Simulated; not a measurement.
# Mn2O4, r2SCAN +U: a self-consistent calculation at fixed positions

Program: an electronic-structure code (development build), plane waves with its own PAW datasets. The cell is a known structure type with other elements put in, at an estimated volume. It was generated, and needn't be a real material.

## Input

Lengths are in Å, energies in eV and positions fractional. Keys for the starting density, mixing and convergence are left out.

```yaml
crystal:
  lattice:
    - [4.46074113, 0.0, 0.0]
    - [0.0, 4.46074113, 0.0]
    - [0.0, 0.0, 2.93227566]
  atoms:
    - { symbol: Mn, position: [0.0, 0.0, 0.0], spin: 3.0 }
    - { symbol: Mn, position: [0.5, 0.5, 0.5], spin: 3.0 }
    - { symbol: O, position: [0.304, 0.304, 0.0] }
    - { symbol: O, position: [0.696, 0.696, 0.0] }
    - { symbol: O, position: [0.804, 0.196, 0.5] }
    - { symbol: O, position: [0.196, 0.804, 0.5] }
kpoints:
  mp_grid: { grid: [4, 4, 6], shift: [0.5, 0.5, 0.0] }
magnetization:
  spin_polarized: true
scf:
  occupations: { method: gaussian, width: 0.0571 }
hamiltonian:
  pseudopotentials: { kind: paw }
  xc: r2scan
  hubbard:
    projectors: all-electron-ortho-atomic
    sites: [{ species: Mn, l: d, u_eff: 6.76 }]
basis:
  ecutwfc: 500
```

## Result

- Free energy: -10075.8699 eV per cell, -1679.3116 eV per atom (its zero depends on the PAW datasets)
- Energy extrapolated to zero smearing: -10075.8685 eV per cell
- Valence electrons: 54
- k-points at the start of the run: 12
- Spin: collinear
- Total spin moment of the cell: about 6.0 μB

Electrons near each atom are the smooth valence density's integral over a sphere (radii in Å: Mn 1.40, O 0.95). The spheres may overlap, only waves up to 11 Å⁻¹ are summed, and the values aren't ionic charges. The spin moments are the program's own, from other spheres that don't overlap.

| Atom | Electrons | Spin moment, μB |
|---|---|---|
| Mn 1 | 15.46 | 3.27 |
| Mn 2 | 15.46 | 3.27 |
| O 3 | 5.74 | -0.37 |
| O 4 | 5.74 | -0.37 |
| O 5 | 5.74 | -0.37 |
| O 6 | 5.74 | -0.37 |

Long-wave Fourier components of the smooth valence density, as its integral over the cell times exp(-iG·r), in electrons:

| h k l | d, Å | Re | Im |
|---|---|---|---|
| 1 1 0 | 3.154 | 22.7 | 0.00 |
| 1 -1 0 | 3.154 | 22.7 | 0.00 |
| 0 1 1 | 2.450 | 12.6 | 0.00 |
| 0 1 -1 | 2.450 | 12.6 | 0.00 |
| 1 0 1 | 2.450 | 12.6 | 0.00 |
| 1 0 -1 | 2.450 | 12.6 | 0.00 |
| 0 2 0 | 2.230 | 5.78 | 0.00 |
| 2 0 0 | 2.230 | 5.78 | 0.00 |
| 1 1 1 | 2.148 | -11.9 | 0.00 |
| 1 1 -1 | 2.148 | -11.9 | 0.00 |
| 1 -1 1 | 2.148 | 11.9 | 0.00 |
| 1 -1 -1 | 2.148 | 11.9 | 0.00 |
| 1 2 0 | 1.995 | 7.19 | 0.00 |
| 1 -2 0 | 1.995 | -7.19 | 0.00 |

This state isn't known to be the ground state.
